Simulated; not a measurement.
# BaMg2Li2Si2, a composed functional: a self-consistent calculation at fixed positions

Program: an electronic-structure code (development build), plane waves with its own PAW datasets. The cell is a slab in vacuum. It was generated, and needn't be a real material.

## Input

Lengths are in Å, energies in eV and positions fractional. Keys for the starting density, mixing and convergence are left out.

```yaml
crystal:
  lattice:
    - [9.37974, 0.0, 0.0]
    - [-0.244941, 4.606478, 0.0]
    - [0.0, 0.0, 15.061336]
  atoms:
    - { symbol: Ba, position: [0.056213, 0.291294, 0.168863] }
    - { symbol: Mg, position: [0.692251, 0.308072, 0.237383] }
    - { symbol: Mg, position: [0.441316, 0.33324, 0.097964] }
    - { symbol: Li, position: [0.366892, 0.82833, 0.195214] }
    - { symbol: Li, position: [0.779281, 0.821879, 0.121461] }
    - { symbol: Si, position: [0.268378, 0.823121, 0.034045] }
    - { symbol: Si, position: [0.746169, 0.312797, 0.033857] }
kpoints:
  mp_grid: { grid: [2, 4, 1], shift: [0.5, 0.5, 0.0] }
magnetization:
  spin_polarized: false
scf:
  occupations: { method: cold, width: 0.0341 }
  lower_state_search: "off"
hamiltonian:
  pseudopotentials: { kind: paw }
  xc:
    exchange: { pbe: { weight: 1.0, kappa: 0.497, mu: 0.214 } }
    correlation: lda
basis:
  ecutwfc: 420
```

## Result

- Free energy: -11564.1820 eV per cell, -1652.0260 eV per atom (its zero depends on the PAW datasets)
- Energy extrapolated to zero smearing: -11564.1820 eV per cell
- Valence electrons: 44
- k-points at the start of the run: 4
- Spin: not polarised

Electrons near each atom are the smooth valence density's integral over a sphere (radii in Å: Ba 1.40, Mg 1.40, Li 1.40, Si 1.40). The spheres may overlap, only waves up to 11 Å⁻¹ are summed, and the values aren't ionic charges.

| Atom | Electrons |
|---|---|
| Ba 1 | 7.34 |
| Mg 2 | 8.78 |
| Mg 3 | 8.83 |
| Li 4 | 2.55 |
| Li 5 | 2.59 |
| Si 6 | 2.85 |
| Si 7 | 2.84 |

Long-wave Fourier components of the smooth valence density, as its integral over the cell times exp(-iG·r), in electrons:

| h k l | d, Å | Re | Im |
|---|---|---|---|
| 0 0 1 | 15.061 | 24.1 | -29.8 |
| 1 0 0 | 9.367 | -5.98 | 3.20 |
| 1 0 1 | 7.954 | 0.00 | 0.82 |
| 1 0 -1 | 7.954 | -8.52 | -5.31 |
| 0 0 2 | 7.531 | -5.99 | -24.3 |
| 1 0 2 | 5.869 | -4.82 | -3.11 |
| 1 0 -2 | 5.869 | 0.43 | -9.74 |
| 0 0 3 | 5.020 | -10.5 | -3.61 |
| 2 0 0 | 4.683 | -2.79 | -0.24 |
| 0 1 0 | 4.606 | -6.40 | -16.6 |
| 2 0 1 | 4.472 | -2.11 | 5.60 |
| 2 0 -1 | 4.472 | 3.25 | 2.36 |
| 1 0 3 | 4.425 | -9.65 | 5.02 |
| 1 0 -3 | 4.425 | 5.93 | -2.86 |

This state isn't known to be the ground state.
